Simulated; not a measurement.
# Co6SSn4, PBE: a self-consistent calculation at fixed positions

Program: an electronic-structure code (development build), plane waves with its own PAW datasets. The cell is a known structure type with other elements put in, at an estimated volume. It was generated, and needn't be a real material.

## Input

Lengths are in Å, energies in eV and positions fractional. Keys for the starting density, mixing and convergence are left out.

```yaml
crystal:
  lattice:
    - [3.575361, 6.192705, 0.0]
    - [-3.575361, 6.192705, 0.0]
    - [0.0, 0.0, 3.65705]
  atoms:
    - { symbol: Co, position: [0.5355, 0.929, 0.0] }
    - { symbol: Co, position: [0.929, 0.5355, 0.0] }
    - { symbol: Co, position: [0.5355, 0.5355, 0.0] }
    - { symbol: Co, position: [0.1996, 0.6008, 0.5] }
    - { symbol: Co, position: [0.6008, 0.1996, 0.5] }
    - { symbol: Co, position: [0.1996, 0.1996, 0.5] }
    - { symbol: S, position: [0.0, 0.0, 0.0] }
    - { symbol: Sn, position: [0.8151, 0.3698, 0.5] }
    - { symbol: Sn, position: [0.3698, 0.8151, 0.5] }
    - { symbol: Sn, position: [0.8151, 0.8151, 0.5] }
    - { symbol: Sn, position: [0.3333, 0.3334, 0.0] }
kpoints:
  mp_grid: { grid: [3, 3, 5], shift: [0.0, 0.0, 0.0] }
magnetization:
  spin_polarized: false
scf:
  occupations: { method: fermi_dirac }
  lower_state_search: "off"
hamiltonian:
  pseudopotentials: { kind: paw }
  xc: pbe
basis:
  ecutwfc: 420
```

## Result

- Free energy: -55751.1786 eV per cell, -5068.2890 eV per atom (its zero depends on the PAW datasets)
- Energy extrapolated to zero smearing: -55750.9425 eV per cell
- Valence electrons: 164
- k-points at the start of the run: 12
- Spin: not polarised

Electrons near each atom are the smooth valence density's integral over a sphere (radii in Å: Co 1.39, S 1.32, Sn 1.40). The spheres may overlap, only waves up to 11 Å⁻¹ are summed, and the values aren't ionic charges.

| Atom | Electrons |
|---|---|
| Co 1 | 16.86 |
| Co 2 | 16.87 |
| Co 3 | 16.87 |
| Co 4 | 16.89 |
| Co 5 | 16.89 |
| Co 6 | 16.89 |
| S 7 | 5.13 |
| Sn 8 | 12.71 |
| Sn 9 | 12.71 |
| Sn 10 | 12.71 |
| Sn 11 | 12.94 |

Long-wave Fourier components of the smooth valence density, as its integral over the cell times exp(-iG·r), in electrons:

| h k l | d, Å | Re | Im |
|---|---|---|---|
| 0 1 0 | 6.193 | -19.2 | -3.96 |
| 1 0 0 | 6.193 | -19.2 | -3.97 |
| 1 1 0 | 6.193 | -19.2 | 3.97 |
| 0 0 1 | 3.657 | -15.4 | 0.00 |
| 1 2 0 | 3.575 | -11.9 | -0.01 |
| 1 -1 0 | 3.575 | -11.9 | 0.01 |
| 2 1 0 | 3.575 | -11.9 | 0.00 |
| 0 1 1 | 3.149 | -13.6 | 11.6 |
| 0 1 -1 | 3.149 | -13.6 | 11.6 |
| 1 0 1 | 3.149 | -13.6 | 11.5 |
| 1 0 -1 | 3.149 | -13.6 | 11.5 |
| 1 1 1 | 3.149 | -13.6 | -11.5 |
| 1 1 -1 | 3.149 | -13.6 | -11.5 |
| 0 2 0 | 3.096 | 0.92 | -0.72 |

This state isn't known to be the ground state.
